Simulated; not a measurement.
# MgRh6H4, PBE: a self-consistent calculation at fixed positions

Program: an electronic-structure code (development build), plane waves with its own PAW datasets. The cell is a crystal's, with a point defect. It was generated, and needn't be a real material.

## Input

Lengths are in Å, energies in eV and positions fractional. Keys for the starting density, mixing and convergence are left out.

```yaml
crystal:
  lattice:
    - [3.210897, 5.54108, -0.169125]
    - [-3.261654, 5.570385, -0.153336]
    - [-0.007843, -0.092485, 3.217648]
  atoms:
    - { symbol: Mg, position: [0.012969, 0.988949, 0.998115] }
    - { symbol: Rh, position: [0.513628, 0.941775, 0.988602] }
    - { symbol: Rh, position: [0.967656, 0.569556, 0.982828] }
    - { symbol: Rh, position: [0.497781, 0.568506, 0.000881] }
    - { symbol: Rh, position: [0.213306, 0.588233, 0.497689] }
    - { symbol: Rh, position: [0.584462, 0.237852, 0.469467] }
    - { symbol: H, position: [0.201755, 0.179642, 0.425615] }
    - { symbol: H, position: [0.331856, 0.299922, 0.95047] }
    - { symbol: H, position: [0.807808, 0.388391, 0.527836] }
    - { symbol: H, position: [0.377627, 0.801704, 0.434706] }
    - { symbol: Rh, position: [0.799334, 0.825066, 0.459983] }
kpoints:
  mp_grid: { grid: [3, 3, 6], shift: [0.5, 0.5, 0.5] }
magnetization:
  spin_polarized: false
scf:
  occupations: { method: fermi_dirac }
hamiltonian:
  pseudopotentials: { kind: paw }
  xc: pbe
basis:
  ecutwfc: 420
```

## Result

- Free energy: -40394.1073 eV per cell, -3672.1916 eV per atom (its zero depends on the PAW datasets)
- Energy extrapolated to zero smearing: -40393.9842 eV per cell
- Valence electrons: 116
- k-points at the start of the run: 27
- Spin: not polarised

Electrons near each atom are the smooth valence density's integral over a sphere (radii in Å: Mg 1.40, Rh 1.40, H 0.66). The spheres may overlap, only waves up to 11 Å⁻¹ are summed, and the values aren't ionic charges.

| Atom | Electrons |
|---|---|
| Mg 1 | 9.11 |
| Rh 2 | 16.81 |
| Rh 3 | 17.28 |
| Rh 4 | 16.69 |
| Rh 5 | 17.32 |
| Rh 6 | 16.74 |
| H 7 | 0.51 |
| H 8 | 0.56 |
| H 9 | 0.53 |
| H 10 | 0.59 |
| Rh 11 | 17.89 |

Long-wave Fourier components of the smooth valence density, as its integral over the cell times exp(-iG·r), in electrons:

| h k l | d, Å | Re | Im |
|---|---|---|---|
| 0 1 0 | 5.614 | -9.19 | 23.1 |
| 1 0 0 | 5.568 | -11.5 | 9.07 |
| 1 1 0 | 5.549 | -6.00 | 29.3 |
| 1 -1 0 | 3.236 | -5.03 | 2.21 |
| 1 2 0 | 3.224 | -9.34 | -18.8 |
| 0 0 1 | 3.214 | 6.52 | -3.37 |
| 2 1 0 | 3.199 | -11.3 | -5.38 |
| 1 1 -1 | 2.853 | -7.63 | -27.7 |
| 1 0 -1 | 2.825 | -3.08 | -3.84 |
| 0 1 -1 | 2.819 | 1.32 | 10.0 |
| 0 2 0 | 2.807 | 14.5 | -9.28 |
| 2 0 0 | 2.784 | 22.3 | -4.83 |
| 2 2 0 | 2.774 | 16.1 | -3.53 |
| 0 1 1 | 2.760 | 1.13 | 6.52 |

This state isn't known to be the ground state.
